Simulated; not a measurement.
# BiBa2Sb2, a composed functional: a self-consistent calculation at fixed positions

Program: an electronic-structure code (development build), plane waves with its own PAW datasets. The cell is a slab in vacuum. It was generated, and needn't be a real material.

## Input

Lengths are in Å, energies in eV and positions fractional. Keys for the starting density, mixing and convergence are left out.

```yaml
crystal:
  lattice:
    - [6.999562, 0.0, 0.0]
    - [0.403838, -6.843386, 0.0]
    - [0.0, 0.0, 20.24043567]
  atoms:
    - { symbol: Bi, position: [0.119559, 0.805129, 0.58004857] }
    - { symbol: Ba, position: [0.814493, 0.577683, 0.48738872] }
    - { symbol: Ba, position: [0.382497, 0.175998, 0.47181905] }
    - { symbol: Sb, position: [0.311952, 0.669779, 0.41995144] }
    - { symbol: Sb, position: [0.914743, 0.166819, 0.53544627] }
kpoints:
  mp_grid: { grid: [3, 3, 1], shift: [0.5, 0.5, 0.0] }
magnetization:
  spin_polarized: false
scf:
  occupations: { method: gaussian, width: 0.117 }
  lower_state_search: "off"
hamiltonian:
  pseudopotentials: { kind: paw }
  xc:
    exchange: { pbe: { weight: 1.0, kappa: 0.514, mu: 0.1204 } }
    correlation: pbe
efield:
  axis: 3
  dipole_correction: true
basis:
  ecutwfc: 420
```

## Result

- Free energy: -36689.6491 eV per cell, -7337.9298 eV per atom (its zero depends on the PAW datasets)
- Energy extrapolated to zero smearing: -36689.6206 eV per cell
- Valence electrons: 65
- k-points at the start of the run: 5
- Spin: not polarised

Electrons near each atom are the smooth valence density's integral over a sphere (radii in Å: Bi 1.40, Ba 1.40, Sb 1.40). The spheres may overlap, only waves up to 11 Å⁻¹ are summed, and the values aren't ionic charges.

| Atom | Electrons |
|---|---|
| Bi 1 | 12.77 |
| Ba 2 | 7.38 |
| Ba 3 | 7.31 |
| Sb 4 | 12.98 |
| Sb 5 | 13.10 |

Long-wave Fourier components of the smooth valence density, as its integral over the cell times exp(-iG·r), in electrons:

| h k l | d, Å | Re | Im |
|---|---|---|---|
| 0 0 1 | 20.240 | -59.5 | 0.79 |
| 0 0 2 | 10.120 | 45.1 | -1.52 |
| 1 0 0 | 6.987 | 13.5 | -12.7 |
| 0 1 0 | 6.843 | 1.28 | 9.17 |
| 0 0 3 | 6.747 | -26.3 | 2.13 |
| 1 0 1 | 6.605 | -16.2 | 20.3 |
| 1 0 -1 | 6.605 | -8.97 | -0.21 |
| 0 1 1 | 6.483 | 0.21 | 0.10 |
| 0 1 -1 | 6.483 | -2.88 | -13.1 |
| 1 0 2 | 5.750 | 16.5 | -20.9 |
| 1 0 -2 | 5.750 | 3.64 | 14.7 |
| 0 1 2 | 5.669 | -1.49 | -11.8 |
| 0 1 -2 | 5.669 | 4.43 | 11.0 |
| 0 0 4 | 5.060 | 8.74 | -2.62 |

This state isn't known to be the ground state.
